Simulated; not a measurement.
# Y2Ga4, revPBE: a self-consistent calculation at fixed positions

Program: an electronic-structure code (development build), plane waves with its own PAW datasets. The cell is a known structure type with other elements put in, at an estimated volume. It was generated, and needn't be a real material.

## Input

Lengths are in Å, energies in eV and positions fractional. Keys for the starting density, mixing and convergence are left out.

```yaml
crystal:
  lattice:
    - [0.0, 4.029064, 4.029064]
    - [4.029064, 0.0, 4.029064]
    - [4.029064, 4.029064, 0.0]
  atoms:
    - { symbol: "Y", position: [0.0, 0.0, 0.0] }
    - { symbol: "Y", position: [0.25, 0.25, 0.25] }
    - { symbol: Ga, position: [0.625, 0.625, 0.625] }
    - { symbol: Ga, position: [0.125, 0.625, 0.625] }
    - { symbol: Ga, position: [0.625, 0.625, 0.125] }
    - { symbol: Ga, position: [0.625, 0.125, 0.625] }
kpoints:
  mp_grid: { grid: [4, 4, 4], shift: [0.0, 0.0, 0.0] }
magnetization:
  spin_polarized: false
scf:
  occupations: { method: cold, width: 0.0603 }
  lower_state_search: "off"
hamiltonian:
  pseudopotentials: { kind: paw }
  xc: revpbe
basis:
  ecutwfc: 420
```

## Result

- Free energy: -22858.3827 eV per cell, -3809.7304 eV per atom (its zero depends on the PAW datasets)
- Energy extrapolated to zero smearing: -22858.3824 eV per cell
- Valence electrons: 74
- k-points at the start of the run: 8
- Spin: not polarised

Electrons near each atom are the smooth valence density's integral over a sphere (radii in Å: Y 1.40, Ga 1.40). The spheres may overlap, only waves up to 11 Å⁻¹ are summed, and the values aren't ionic charges.

| Atom | Electrons |
|---|---|
| Y 1 | 8.78 |
| Y 2 | 8.78 |
| Ga 3 | 11.88 |
| Ga 4 | 11.88 |
| Ga 5 | 11.88 |
| Ga 6 | 11.88 |

Long-wave Fourier components of the smooth valence density, as the integral over the cell of the density times exp(-iG·r), in electrons:

| h k l | d, Å | Re | Im |
|---|---|---|---|
| 0 0 1 | 4.652 | -7.80 | 7.80 |
| 0 1 0 | 4.652 | -7.80 | 7.80 |
| 1 0 0 | 4.652 | -7.80 | 7.80 |
| 1 1 1 | 4.652 | -7.80 | -7.80 |
| 0 1 -1 | 2.849 | 9.68 | 0.00 |
| 1 0 -1 | 2.849 | 9.68 | 0.00 |
| 1 1 2 | 2.849 | 9.68 | 0.00 |
| 1 2 1 | 2.849 | 9.68 | 0.00 |
| 1 -1 0 | 2.849 | 9.68 | 0.00 |
| 2 1 1 | 2.849 | 9.68 | 0.00 |
| 0 1 2 | 2.430 | 15.2 | 15.2 |
| 0 2 1 | 2.430 | 15.2 | 15.2 |
| 1 0 2 | 2.430 | 15.2 | 15.2 |
| 1 1 -1 | 2.430 | 15.2 | -15.2 |

This state isn't known to be the ground state.
